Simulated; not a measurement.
# Sr3Ni2Sn3, r2SCAN: a self-consistent calculation at fixed positions

Program: an electronic-structure code (development build), plane waves with its own PAW datasets. The system is an isolated atom, molecule or cluster in a periodic box.

## Input

Lengths are in Å, energies in eV and positions fractional. Keys for the starting density, mixing and convergence are left out.

```yaml
crystal:
  lattice:
    - [13.943059, 0.0, 0.0]
    - [0.0, 15.091504, 0.0]
    - [0.0, 0.0, 14.528626]
  atoms:
    - { symbol: Sr, position: [0.368630615, 0.450629269, 0.390416513] }
    - { symbol: Sr, position: [0.495310499, 0.676396618, 0.514542924] }
    - { symbol: Ni, position: [0.350257551, 0.543427536, 0.552676286], spin: 2 }
    - { symbol: Ni, position: [0.528473028, 0.485079192, 0.487850325], spin: 2 }
    - { symbol: Sr, position: [0.462529996, 0.432800174, 0.663859357] }
    - { symbol: Sn, position: [0.564131871, 0.558308051, 0.336140643] }
    - { symbol: Sn, position: [0.530523578, 0.323603382, 0.485180917] }
    - { symbol: Sn, position: [0.649742449, 0.544321269, 0.607716963] }
kpoints:
  mp_grid: { grid: [1, 1, 1], shift: [0.0, 0.0, 0.0] }
magnetization:
  spin_polarized: true
scf:
  occupations: { method: fermi_dirac, width: 0.0682 }
hamiltonian:
  pseudopotentials: { kind: paw }
  xc: r2scan
basis:
  ecutwfc: 500
```

## Result

- Free energy: -40464.7699 eV per cell, -5058.0962 eV per atom (its zero depends on the PAW datasets)
- Energy extrapolated to zero smearing: -40464.7655 eV per cell
- Valence electrons: 108
- k-points at the start of the run: 1
- Spin: collinear
- Total spin moment of the cell: about 4.0 μB

Electrons near each atom are the smooth valence density's integral over a sphere (radii in Å: Sr 1.40, Ni 1.38, Sn 1.40). The spheres may overlap, only waves up to 11 Å⁻¹ are summed, and the values aren't ionic charges. The spin moments are the program's own, from other spheres that don't overlap.

| Atom | Electrons | Spin moment, μB |
|---|---|---|
| Sr 1 | 8.10 | 0.02 |
| Sr 2 | 8.03 | 0.05 |
| Ni 3 | 17.31 | 0.60 |
| Ni 4 | 17.77 | 0.57 |
| Sr 5 | 8.07 | 0.03 |
| Sn 6 | 12.19 | 0.15 |
| Sn 7 | 12.22 | 0.12 |
| Sn 8 | 12.18 | 0.18 |

Long-wave Fourier components of the smooth valence density, as its integral over the cell times exp(-iG·r), in electrons:

| h k l | d, Å | Re | Im |
|---|---|---|---|
| 0 1 0 | 15.091 | -89.1 | 1.28 |
| 0 0 1 | 14.529 | -87.7 | 2.90 |
| 1 0 0 | 13.943 | -86.8 | -1.18 |
| 0 1 1 | 10.467 | 70.8 | -3.06 |
| 0 1 -1 | 10.467 | 71.4 | 2.93 |
| 1 1 0 | 10.241 | 69.1 | 3.84 |
| 1 -1 0 | 10.241 | 70.9 | 0.83 |
| 1 0 1 | 10.060 | 71.3 | 3.70 |
| 1 0 -1 | 10.060 | 70.0 | 2.58 |
| 1 1 1 | 8.371 | -58.6 | -5.34 |
| 1 1 -1 | 8.371 | -55.3 | -7.29 |
| 1 -1 1 | 8.371 | -53.5 | -3.47 |
| 1 -1 -1 | 8.371 | -55.4 | -0.26 |
| 0 2 0 | 7.546 | 51.8 | -7.00 |

This state isn't known to be the ground state.
